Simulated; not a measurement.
# TiS2Li, a composed functional: a self-consistent calculation at fixed positions

Program: an electronic-structure code (development build), plane waves with its own PAW datasets. The cell is strained, with displaced atoms. It was generated, and needn't be a real material.

## Input

Lengths are in Å, energies in eV and positions fractional. Keys for the starting density, mixing and convergence are left out.

```yaml
crystal:
  lattice:
    - [1.728194, 2.994195, 0.022135]
    - [-1.618862, 2.931072, 0.066321]
    - [-0.079045, 0.091361, 6.16913]
  atoms:
    - { symbol: Ti, position: [0.962541, 0.942885, 0.983881] }
    - { symbol: S, position: [0.257116, 0.414196, 0.244738] }
    - { symbol: S, position: [0.634939, 0.711896, 0.732391] }
    - { symbol: Li, position: [0.000853, 0.963626, 0.50472] }
kpoints:
  mp_grid: { grid: [4, 4, 2], shift: [0, 0, 0] }
magnetization:
  spin_polarized: false
scf:
  occupations: { method: fermi_dirac }
hamiltonian:
  pseudopotentials: { kind: paw }
  xc: { exchange: pbe, correlation: pbe, exx: { coeff: 0.446 } }
basis:
  ecutwfc: 420
```

## Result

The hybrid ran on the mesh above. Its free energy and density were then corrected to a 6×6×3 mesh, by adding the change that a PBE run showed between the two meshes.

- Free energy: -4515.8596 eV per cell, -1128.9649 eV per atom (its zero depends on the PAW datasets)
- Valence electrons: 27
- k-points at the start of the run: 20
- Spin: not polarised

Electrons near each atom are the smooth valence density's integral over a sphere (radii in Å: Ti 1.40, S 1.32, Li 1.40). The spheres may overlap, only waves up to 11 Å⁻¹ are summed, and the values aren't ionic charges.

| Atom | Electrons |
|---|---|
| Ti 1 | 11.02 |
| S 2 | 5.55 |
| S 3 | 5.55 |
| Li 4 | 3.15 |

Long-wave Fourier components of the smooth valence density, as its integral over the cell times exp(-iG·r), in electrons:

| h k l | d, Å | Re | Im |
|---|---|---|---|
| 0 0 1 | 6.165 | 7.34 | 1.09 |
| 0 0 2 | 3.083 | 3.41 | 0.52 |
| 1 0 0 | 2.960 | 6.94 | 1.00 |
| 1 1 0 | 2.960 | 5.00 | 4.63 |
| 0 1 0 | 2.866 | 5.59 | 4.09 |
| 1 1 1 | 2.701 | 7.14 | 3.98 |
| 1 0 -1 | 2.678 | 8.53 | 1.88 |
| 1 0 1 | 2.660 | 0.82 | 0.65 |
| 1 1 -1 | 2.637 | 0.60 | 3.14 |
| 0 1 1 | 2.637 | 1.04 | 3.64 |
| 0 1 -1 | 2.562 | 7.20 | -0.27 |
| 1 1 2 | 2.168 | 6.29 | 4.03 |
| 1 0 -2 | 2.144 | 7.30 | 0.38 |
| 0 1 2 | 2.140 | 7.23 | 2.70 |

This state isn't known to be the ground state.
